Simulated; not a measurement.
# F6CdPt, PBE with spin-orbit coupling: a self-consistent calculation at fixed positions

Program: an electronic-structure code (development build), plane waves with its own PAW datasets. The cell is strained, with displaced atoms. It was generated, and needn't be a real material.

## Input

Lengths are in Å, energies in eV and positions fractional. Keys for the starting density, mixing and convergence are left out.

```yaml
crystal:
  lattice:
    - [5.116486, 0.045349, -0.020587]
    - [-2.518969, 4.516662, -0.007533]
    - [-2.564759, 1.470833, 4.914189]
  atoms:
    - { symbol: F, position: [0.281812, 0.062748, 0.820764] }
    - { symbol: F, position: [0.970913, 0.406359, 0.819962] }
    - { symbol: F, position: [0.604642, 0.724478, 0.775695] }
    - { symbol: F, position: [0.728435, 0.944305, 0.173585] }
    - { symbol: F, position: [0.072139, 0.587415, 0.222679] }
    - { symbol: F, position: [0.415688, 0.281278, 0.177209] }
    - { symbol: Cd, position: [0.491382, 0.515237, 0.509964] }
    - { symbol: Pt, position: [0.963785, 0.982045, 0.956752] }
kpoints:
  mp_grid: { grid: [4, 4, 4], shift: [0.5, 0.5, 0.5] }
magnetization:
  noncollinear: true
  spin_orbit: true
scf:
  occupations: { method: fermi_dirac }
hamiltonian:
  pseudopotentials: { kind: paw_fr }
  xc: pbe
basis:
  ecutwfc: 420
```

## Result

- Free energy: -25659.5865 eV per cell, -3207.4483 eV per atom (its zero depends on the PAW datasets)
- Energy extrapolated to zero smearing: -25659.5859 eV per cell
- Valence electrons: 80
- k-points at the start of the run: 32
- Spin: spinor wavefunctions, with every site's spin moment under 0.01 μB

Electrons near each atom are the smooth valence density's integral over a sphere (radii in Å: F 0.96, Cd 1.40, Pt 1.40). The spheres may overlap, only waves up to 11 Å⁻¹ are summed, and the values aren't ionic charges.

| Atom | Electrons |
|---|---|
| F 1 | 6.72 |
| F 2 | 6.66 |
| F 3 | 6.82 |
| F 4 | 6.67 |
| F 5 | 6.67 |
| F 6 | 6.59 |
| Cd 7 | 18.64 |
| Pt 8 | 17.32 |

Long-wave Fourier components of the smooth valence density, as the integral over the cell of the density times exp(-iG·r), in electrons:

| h k l | d, Å | Re | Im |
|---|---|---|---|
| 0 0 1 | 4.910 | 10.5 | 4.88 |
| 0 1 0 | 4.347 | -3.66 | 2.56 |
| 1 0 0 | 4.282 | -3.53 | 1.25 |
| 1 -1 -1 | 4.240 | -1.90 | -7.25 |
| 1 0 -1 | 3.853 | 26.6 | 1.03 |
| 0 1 1 | 3.850 | 27.0 | 0.37 |
| 1 -1 0 | 3.787 | 26.7 | 5.06 |
| 0 1 -1 | 2.870 | 25.2 | -4.91 |
| 1 -1 -2 | 2.834 | 20.2 | 1.43 |
| 1 0 1 | 2.832 | 21.8 | 3.91 |
| 1 1 0 | 2.624 | 5.62 | 3.94 |
| 1 -2 -1 | 2.585 | 4.65 | 2.47 |
| 2 -1 -1 | 2.558 | 7.69 | 5.88 |
| 1 0 -2 | 2.475 | -6.63 | -8.47 |

This state isn't known to be the ground state.
